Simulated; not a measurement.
# S4Se4, PBE: a self-consistent calculation at fixed positions

Program: an electronic-structure code (development build), plane waves with its own PAW datasets. The cell is a known structure type with other elements put in, then strained and with its atoms displaced. It was generated, and needn't be a real material.

## Input

Lengths are in Å, energies in eV and positions fractional. Keys for the starting density, mixing and convergence are left out.

```yaml
crystal:
  lattice:
    - [-0.04807, 3.445986, -0.005268]
    - [6.669112, -1.811403, 0.18951]
    - [-0.503451, 1.738214, -7.892589]
  atoms:
    - { symbol: S, position: [0.635417, 0.118151, 0.837953] }
    - { symbol: S, position: [0.379017, 0.876414, 0.194941] }
    - { symbol: Se, position: [0.911122, 0.707955, 0.829515] }
    - { symbol: Se, position: [0.017815, 0.312826, 0.174278] }
    - { symbol: S, position: [0.145995, 0.786917, 0.54027] }
    - { symbol: S, position: [0.9525, 0.232674, 0.428152] }
    - { symbol: Se, position: [0.260659, 0.410062, 0.823865] }
    - { symbol: Se, position: [0.67276, 0.587451, 0.197414] }
kpoints:
  mp_grid: { grid: [6, 3, 3], shift: [0.0, 0.0, 0.0] }
magnetization:
  spin_polarized: false
scf:
  occupations: { method: fermi_dirac }
  lower_state_search: "off"
hamiltonian:
  pseudopotentials: { kind: paw }
  xc: pbe
basis:
  ecutwfc: 420
```

## Result

- Free energy: -25479.9457 eV per cell, -3184.9932 eV per atom (its zero depends on the PAW datasets)
- Energy extrapolated to zero smearing: -25479.8188 eV per cell
- Valence electrons: 88
- k-points at the start of the run: 28
- Spin: not polarised

Electrons near each atom are the smooth valence density's integral over a sphere (radii in Å: S 1.32, Se 1.40). The spheres may overlap, only waves up to 11 Å⁻¹ are summed, and the values aren't ionic charges.

| Atom | Electrons |
|---|---|
| S 1 | 4.99 |
| S 2 | 5.02 |
| Se 3 | 14.84 |
| Se 4 | 15.12 |
| S 5 | 4.93 |
| S 6 | 5.12 |
| Se 7 | 14.82 |
| Se 8 | 14.92 |

Long-wave Fourier components of the smooth valence density, as its integral over the cell times exp(-iG·r), in electrons:

| h k l | d, Å | Re | Im |
|---|---|---|---|
| 0 0 1 | 7.873 | 20.1 | -2.36 |
| 0 1 0 | 6.620 | -25.0 | 0.45 |
| 0 1 -1 | 5.304 | -4.73 | -3.27 |
| 0 1 1 | 4.859 | -18.4 | 0.93 |
| 0 0 2 | 3.937 | -30.0 | 4.68 |
| 0 1 -2 | 3.523 | 18.4 | -0.77 |
| 0 2 0 | 3.310 | -12.9 | 3.16 |
| 1 -1 1 | 3.299 | 13.2 | 4.31 |
| 1 -1 0 | 3.266 | 8.45 | 4.37 |
| 0 1 2 | 3.259 | 13.1 | -1.06 |
| 1 0 0 | 3.255 | 15.2 | 2.19 |
| 1 0 1 | 3.228 | 12.3 | 4.65 |
| 0 2 -1 | 3.153 | 2.47 | 2.34 |
| 0 2 1 | 2.959 | -2.13 | -0.18 |

This state isn't known to be the ground state.
